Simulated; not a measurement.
# Bi2O4IEr, PBE: a self-consistent calculation at fixed positions

Program: an electronic-structure code (development build), plane waves with its own PAW datasets. The cell is a known structure type with other elements put in, then strained and with its atoms displaced. It was generated, and needn't be a real material.

## Input

Lengths are in Å, energies in eV and positions fractional. Keys for the starting density, mixing and convergence are left out.

```yaml
crystal:
  lattice:
    - [3.947127, 0.021306, -0.009452]
    - [0.021306, 4.081327, 0.03493]
    - [-0.022387, 0.082733, 9.487766]
  atoms:
    - { symbol: Bi, position: [0.572686, 0.522932, 0.713875] }
    - { symbol: Bi, position: [0.509913, 0.522608, 0.273278] }
    - { symbol: O, position: [0.513435, 0.890325, 0.856046] }
    - { symbol: O, position: [0.918457, 0.514067, 0.859589] }
    - { symbol: O, position: [0.486198, 0.954719, 0.165484] }
    - { symbol: O, position: [0.012014, 0.49281, 0.116393] }
    - { symbol: I, position: [0.004203, 0.015941, 0.501965] }
    - { symbol: Er, position: [0.029373, 0.980555, 0.038888] }
kpoints:
  mp_grid: { grid: [5, 5, 2], shift: [0.5, 0.0, 0.5] }
magnetization:
  spin_polarized: false
scf:
  occupations: { method: fermi_dirac }
  lower_state_search: "off"
hamiltonian:
  pseudopotentials: { kind: paw }
  xc: pbe
basis:
  ecutwfc: 420
```

## Result

- Free energy: -46662.2922 eV per cell, -5832.7865 eV per atom (its zero depends on the PAW datasets)
- Energy extrapolated to zero smearing: -46661.9715 eV per cell
- Valence electrons: 93
- k-points at the start of the run: 25
- Spin: not polarised

Electrons near each atom are the smooth valence density's integral over a sphere (radii in Å: Bi 1.40, O 0.95, I 1.40, Er 1.40). The spheres may overlap, only waves up to 11 Å⁻¹ are summed, and the values aren't ionic charges.

| Atom | Electrons |
|---|---|
| Bi 1 | 13.01 |
| Bi 2 | 12.71 |
| O 3 | 5.58 |
| O 4 | 5.63 |
| O 5 | 5.74 |
| O 6 | 5.65 |
| I 7 | 15.13 |
| Er 8 | 20.09 |

Long-wave Fourier components of the smooth valence density, as its integral over the cell times exp(-iG·r), in electrons:

| h k l | d, Å | Re | Im |
|---|---|---|---|
| 0 0 1 | 9.487 | 13.8 | -4.77 |
| 0 0 2 | 4.743 | 4.51 | -9.93 |
| 0 1 0 | 4.081 | 8.03 | 8.65 |
| 1 0 0 | 3.947 | 9.44 | 3.65 |
| 0 1 1 | 3.772 | 4.11 | 0.17 |
| 0 1 -1 | 3.725 | 6.70 | 10.8 |
| 1 0 -1 | 3.650 | 14.9 | 0.02 |
| 1 0 1 | 3.638 | 1.01 | -4.56 |
| 0 0 3 | 3.162 | -6.42 | -8.32 |
| 0 1 2 | 3.120 | 34.4 | -9.19 |
| 0 1 -2 | 3.067 | 36.5 | 3.32 |
| 1 0 -2 | 3.041 | 43.1 | 0.65 |
| 1 0 2 | 3.027 | 36.6 | -13.7 |
| 1 1 0 | 2.852 | 21.1 | -13.5 |

This state isn't known to be the ground state.
